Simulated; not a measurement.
# Al10Ag2, r2SCAN with spin-orbit coupling: a self-consistent calculation at fixed positions

Program: an electronic-structure code (development build), plane waves with its own PAW datasets. The cell is a known structure type with other elements put in, then strained and with its atoms displaced. It was generated, and needn't be a real material.

## Input

Lengths are in Å, energies in eV and positions fractional. Keys for the starting density, mixing and convergence are left out.

```yaml
crystal:
  lattice:
    - [2.529698, 4.318002, 0.025762]
    - [-2.471351, 4.284315, -0.011737]
    - [0.046772, -2.853139, 8.866767]
  atoms:
    - { symbol: Al, position: [0.595138, 0.912082, 0.758654] }
    - { symbol: Al, position: [0.223906, 0.583772, 0.740843] }
    - { symbol: Al, position: [0.911908, 0.272724, 0.756722] }
    - { symbol: Al, position: [0.368864, 0.132364, 0.255955] }
    - { symbol: Al, position: [0.777166, 0.367352, 0.230234] }
    - { symbol: Al, position: [0.056204, 0.753537, 0.25665] }
    - { symbol: Ag, position: [0.035918, 0.953719, 0.007192] }
    - { symbol: Ag, position: [0.495789, 0.492477, 0.493757] }
    - { symbol: Al, position: [0.191792, 0.143371, 0.489909] }
    - { symbol: Al, position: [0.32366, 0.351446, 0.994266] }
    - { symbol: Al, position: [0.813794, 0.847714, 0.489839] }
    - { symbol: Al, position: [0.679347, 0.662827, 0.995616] }
kpoints:
  mp_grid: { grid: [4, 4, 2], shift: [0.5, 0.0, 0.0] }
magnetization:
  noncollinear: true
  spin_orbit: true
scf:
  occupations: { method: fermi_dirac, width: 0.033 }
hamiltonian:
  pseudopotentials: { kind: paw_fr }
  xc: r2scan
basis:
  ecutwfc: 500
```

## Result

- Free energy: -20593.0368 eV per cell, -1716.0864 eV per atom (its zero depends on the PAW datasets)
- Energy extrapolated to zero smearing: -20593.0278 eV per cell
- Valence electrons: 68
- k-points at the start of the run: 16
- Spin: spinor wavefunctions, with every site's spin moment under 0.01 μB

Electrons near each atom are the smooth valence density's integral over a sphere (radii in Å: Al 1.40, Ag 1.40). The spheres may overlap, only waves up to 11 Å⁻¹ are summed, and the values aren't ionic charges.

| Atom | Electrons |
|---|---|
| Al 1 | 2.17 |
| Al 2 | 2.17 |
| Al 3 | 2.17 |
| Al 4 | 2.30 |
| Al 5 | 2.23 |
| Al 6 | 2.28 |
| Ag 7 | 18.36 |
| Ag 8 | 18.29 |
| Al 9 | 2.21 |
| Al 10 | 2.22 |
| Al 11 | 2.15 |
| Al 12 | 2.19 |

Long-wave Fourier components of the smooth valence density, as its integral over the cell times exp(-iG·r), in electrons:

| h k l | d, Å | Re | Im |
|---|---|---|---|
| 0 0 1 | 8.871 | 0.21 | -1.67 |
| 0 0 2 | 4.435 | 28.1 | 0.39 |
| 1 0 0 | 4.301 | 0.33 | -3.85 |
| 1 1 -1 | 4.244 | -0.11 | 1.18 |
| 0 1 0 | 4.235 | -0.71 | 3.15 |
| 1 0 -1 | 4.116 | 28.1 | -2.08 |
| 0 1 -1 | 4.103 | 27.0 | 5.31 |
| 1 1 0 | 4.096 | 27.1 | 2.42 |
| 1 0 1 | 3.664 | 26.2 | -2.92 |
| 1 1 -2 | 3.607 | 26.7 | 2.45 |
| 0 1 1 | 3.592 | 25.1 | 4.24 |
| 0 1 -2 | 3.362 | -0.73 | 5.51 |
| 1 1 1 | 3.350 | 0.20 | -1.55 |
| 1 0 -2 | 3.344 | -0.85 | -1.11 |

This state isn't known to be the ground state.
